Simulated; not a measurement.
# Ga, PBE: a self-consistent calculation at fixed positions

Program: an electronic-structure code (development build), plane waves with its own PAW datasets. The cell is a known structure type with other elements put in, at an estimated volume. It was generated, and needn't be a real material.

## Input

Lengths are in Å, energies in eV and positions fractional. Keys for the starting density, mixing and convergence are left out.

```yaml
crystal:
  lattice:
    - [-1.634872, 1.634872, 1.634872]
    - [1.634872, -1.634872, 1.634872]
    - [1.634872, 1.634872, -1.634872]
  atoms:
    - { symbol: Ga, position: [0.0, 0.0, 0.0] }
kpoints:
  mp_grid: { grid: [8, 8, 8], shift: [0.5, 0.5, 0.5] }
magnetization:
  spin_polarized: false
scf:
  occupations: { method: fermi_dirac }
  lower_state_search: "off"
hamiltonian:
  pseudopotentials: { kind: paw }
  xc: pbe
basis:
  ecutwfc: 420
```

## Result

- Free energy: -3782.9530 eV per cell, -3782.9530 eV per atom (its zero depends on the PAW datasets)
- Energy extrapolated to zero smearing: -3782.9420 eV per cell
- Valence electrons: 13
- k-points at the start of the run: 26
- Spin: not polarised

Electrons near each atom are the smooth valence density's integral over a sphere (radii in Å: Ga 1.40). The spheres may overlap, only waves up to 11 Å⁻¹ are summed, and the values aren't ionic charges.

| Atom | Electrons |
|---|---|
| Ga 1 | 11.89 |

Long-wave Fourier components of the smooth valence density, as its integral over the cell times exp(-iG·r), in electrons:

| h k l | d, Å | Re | Im |
|---|---|---|---|
| 0 0 1 | 2.312 | 7.70 | 0.00 |
| 0 1 0 | 2.312 | 7.70 | 0.00 |
| 0 1 -1 | 2.312 | 7.70 | 0.00 |
| 1 0 0 | 2.312 | 7.70 | 0.00 |
| 1 0 -1 | 2.312 | 7.70 | 0.00 |
| 1 -1 0 | 2.312 | 7.70 | 0.00 |
| 1 -1 -1 | 1.635 | 5.84 | 0.00 |
| 1 1 -1 | 1.635 | 5.84 | 0.00 |
| 1 -1 1 | 1.635 | 5.84 | 0.00 |
| 1 0 -2 | 1.335 | 4.72 | 0.00 |
| 1 -2 0 | 1.335 | 4.72 | 0.00 |
| 2 0 -1 | 1.335 | 4.72 | 0.00 |
| 2 -1 0 | 1.335 | 4.72 | 0.00 |
| 2 -1 -1 | 1.335 | 4.72 | 0.00 |

This state isn't known to be the ground state.
